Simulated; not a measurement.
# Ta2As2Te2, PBE: a self-consistent calculation at fixed positions

Program: an electronic-structure code (development build), plane waves with its own PAW datasets. The cell is a known structure type with other elements put in, then strained and with its atoms displaced. It was generated, and needn't be a real material.

## Input

Lengths are in Å, energies in eV and positions fractional. Keys for the starting density, mixing and convergence are left out.

```yaml
crystal:
  lattice:
    - [-0.001247, 5.429345, -0.000142]
    - [3.698762, -0.000848, 3.2e-05]
    - [1.8487, 2.714421, -6.619407]
  atoms:
    - { symbol: Ta, position: [0.116773, 0.642896, 0.753457] }
    - { symbol: Ta, position: [0.865728, 0.356495, 0.23838] }
    - { symbol: As, position: [0.234555, 0.019941, 0.994555] }
    - { symbol: As, position: [0.752155, 0.01426, 0.993489] }
    - { symbol: Te, position: [0.304801, 0.280182, 0.407344] }
    - { symbol: Te, position: [0.686138, 0.700048, 0.575221] }
kpoints:
  mp_grid: { grid: [4, 5, 3], shift: [0.0, 0.5, 0.5] }
magnetization:
  spin_polarized: false
scf:
  occupations: { method: fermi_dirac }
  lower_state_search: "off"
hamiltonian:
  pseudopotentials: { kind: paw }
  xc: pbe
basis:
  ecutwfc: 420
```

## Result

- Free energy: -43538.3158 eV per cell, -7256.3860 eV per atom (its zero depends on the PAW datasets)
- Energy extrapolated to zero smearing: -43538.2471 eV per cell
- Valence electrons: 88
- k-points at the start of the run: 31
- Spin: not polarised

Electrons near each atom are the smooth valence density's integral over a sphere (radii in Å: Ta 1.40, As 1.40, Te 1.40). The spheres may overlap, only waves up to 11 Å⁻¹ are summed, and the values aren't ionic charges.

| Atom | Electrons |
|---|---|
| Ta 1 | 11.05 |
| Ta 2 | 11.08 |
| As 3 | 14.16 |
| As 4 | 14.16 |
| Te 5 | 14.19 |
| Te 6 | 14.19 |

Long-wave Fourier components of the smooth valence density, as its integral over the cell times exp(-iG·r), in electrons:

| h k l | d, Å | Re | Im |
|---|---|---|---|
| 0 0 1 | 6.619 | 4.01 | -0.28 |
| 1 0 1 | 5.023 | 12.0 | 0.96 |
| 1 0 0 | 5.023 | 5.97 | 0.56 |
| 0 1 0 | 3.562 | 7.11 | -2.75 |
| 0 1 1 | 3.562 | 3.72 | -2.59 |
| 1 0 2 | 3.425 | 4.67 | 0.93 |
| 1 0 -1 | 3.424 | 7.50 | -0.72 |
| 0 0 2 | 3.310 | 16.9 | 1.98 |
| 1 -1 0 | 3.058 | 7.17 | -1.09 |
| 1 1 1 | 3.056 | 6.38 | 1.62 |
| 0 1 -1 | 2.835 | 40.7 | -2.91 |
| 0 1 2 | 2.835 | 38.4 | 1.91 |
| 1 -1 1 | 2.776 | -14.0 | -0.01 |
| 1 -1 -1 | 2.776 | -14.3 | 1.35 |

This state isn't known to be the ground state.
